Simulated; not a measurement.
# LaBi2O4I, r2SCAN: a self-consistent calculation at fixed positions

Program: an electronic-structure code (development build), plane waves with its own PAW datasets. The cell matches entry 1526533 of the Crystallography Open Database, at 0.978 times its volume per atom.

## Input

Lengths are in Å, energies in eV and positions fractional. Keys for the starting density, mixing and convergence are left out.

```yaml
crystal:
  lattice:
    - [3.971845, 0.0, 0.0]
    - [0.0, 3.971845, 0.0]
    - [0.0, 0.0, 9.585637]
  atoms:
    - { symbol: La, position: [0.0, 0.0, 0.0] }
    - { symbol: Bi, position: [0.5, 0.5, 0.7344] }
    - { symbol: Bi, position: [0.5, 0.5, 0.2656] }
    - { symbol: O, position: [0.5, 0.0, 0.847] }
    - { symbol: O, position: [0.0, 0.5, 0.847] }
    - { symbol: O, position: [0.5, 0.0, 0.153] }
    - { symbol: O, position: [0.0, 0.5, 0.153] }
    - { symbol: I, position: [0.0, 0.0, 0.5] }
kpoints:
  mp_grid: { grid: [5, 5, 2], shift: [0.0, 0.0, 0.0] }
magnetization:
  spin_polarized: false
scf:
  occupations: { method: fermi_dirac }
  lower_state_search: "off"
hamiltonian:
  pseudopotentials: { kind: paw }
  xc: r2scan
basis:
  ecutwfc: 500
```

## Result

- Free energy: -40895.0726 eV per cell, -5111.8841 eV per atom (its zero depends on the PAW datasets)
- Energy extrapolated to zero smearing: -40895.0726 eV per cell
- Valence electrons: 82
- k-points at the start of the run: 12
- Spin: not polarised

Electrons near each atom are the smooth valence density's integral over a sphere (radii in Å: La 1.40, Bi 1.40, O 0.95, I 1.40). The spheres may overlap, only waves up to 11 Å⁻¹ are summed, and the values aren't ionic charges.

| Atom | Electrons |
|---|---|
| La 1 | 8.26 |
| Bi 2 | 12.66 |
| Bi 3 | 12.66 |
| O 4 | 5.72 |
| O 5 | 5.72 |
| O 6 | 5.72 |
| O 7 | 5.72 |
| I 8 | 15.15 |

Long-wave Fourier components of the smooth valence density, as its integral over the cell times exp(-iG·r), in electrons:

| h k l | d, Å | Re | Im |
|---|---|---|---|
| 0 0 1 | 9.586 | 4.46 | 0.00 |
| 0 0 2 | 4.793 | -8.70 | 0.00 |
| 0 1 0 | 3.972 | -1.36 | 0.00 |
| 1 0 0 | 3.972 | -1.36 | 0.00 |
| 0 1 1 | 3.669 | -4.39 | 0.00 |
| 0 1 -1 | 3.669 | -4.39 | 0.00 |
| 1 0 1 | 3.669 | -4.39 | 0.00 |
| 1 0 -1 | 3.669 | -4.39 | 0.00 |
| 0 0 3 | 3.195 | -19.6 | 0.00 |
| 0 1 2 | 3.058 | 30.1 | 0.00 |
| 0 1 -2 | 3.058 | 30.1 | 0.00 |
| 1 0 2 | 3.058 | 30.1 | 0.00 |
| 1 0 -2 | 3.058 | 30.1 | 0.00 |
| 1 1 0 | 2.808 | 10.2 | 0.00 |

This state isn't known to be the ground state.
